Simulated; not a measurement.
# Np2Fe4, PBE: a self-consistent calculation at fixed positions

Program: an electronic-structure code (development build), plane waves with its own PAW datasets. The cell matches entry 1522347 of the Crystallography Open Database, at 1.045 times its volume per atom.

## Input

Lengths are in Å, energies in eV and positions fractional. Keys for the starting density, mixing and convergence are left out.

```yaml
crystal:
  lattice:
    - [0.0, 3.624709, 3.624709]
    - [3.624709, 0.0, 3.624709]
    - [3.624709, 3.624709, 0.0]
  atoms:
    - { symbol: Np, position: [0.0, 0.0, 0.0] }
    - { symbol: Np, position: [0.25, 0.25, 0.25] }
    - { symbol: Fe, position: [0.625, 0.625, 0.625] }
    - { symbol: Fe, position: [0.125, 0.625, 0.625] }
    - { symbol: Fe, position: [0.625, 0.625, 0.125] }
    - { symbol: Fe, position: [0.625, 0.125, 0.625] }
kpoints:
  mp_grid: { grid: [4, 4, 4], shift: [0.0, 0.0, 0.0] }
magnetization:
  spin_polarized: false
scf:
  occupations: { method: fermi_dirac }
  lower_state_search: "off"
hamiltonian:
  pseudopotentials: { kind: paw }
  xc: pbe
basis:
  ecutwfc: 420
```

## Result

- Free energy: -47049.6211 eV per cell, -7841.6035 eV per atom (its zero depends on the PAW datasets)
- Energy extrapolated to zero smearing: -47049.2988 eV per cell
- Valence electrons: 94
- k-points at the start of the run: 8
- Spin: not polarised

Electrons near each atom are the smooth valence density's integral over a sphere (radii in Å: Np 1.40, Fe 1.40). The spheres may overlap, only waves up to 11 Å⁻¹ are summed, and the values aren't ionic charges.

| Atom | Electrons |
|---|---|
| Np 1 | 12.24 |
| Np 2 | 12.24 |
| Fe 3 | 15.86 |
| Fe 4 | 15.86 |
| Fe 5 | 15.86 |
| Fe 6 | 15.86 |

Long-wave Fourier components of the smooth valence density, as the integral over the cell of the density times exp(-iG·r), in electrons:

| h k l | d, Å | Re | Im |
|---|---|---|---|
| 0 1 0 | 4.186 | -9.37 | 9.37 |
| 1 0 0 | 4.186 | -9.37 | 9.37 |
| 0 0 1 | 4.186 | -9.37 | 9.37 |
| 1 1 1 | 4.186 | -9.37 | -9.37 |
| 1 -1 0 | 2.563 | 9.83 | 0.00 |
| 0 1 -1 | 2.563 | 9.83 | 0.00 |
| 1 0 -1 | 2.563 | 9.83 | 0.00 |
| 1 2 1 | 2.563 | 9.83 | 0.00 |
| 2 1 1 | 2.563 | 9.83 | 0.00 |
| 1 1 2 | 2.563 | 9.83 | 0.00 |
| 1 2 0 | 2.186 | 16.3 | 16.3 |
| 1 -1 1 | 2.186 | 16.3 | -16.3 |
| 1 -1 -1 | 2.186 | 16.3 | 16.3 |
| 2 1 0 | 2.186 | 16.3 | 16.3 |

This state isn't known to be the ground state. Spin polarisation was switched off, and a magnetic state may lie much lower.
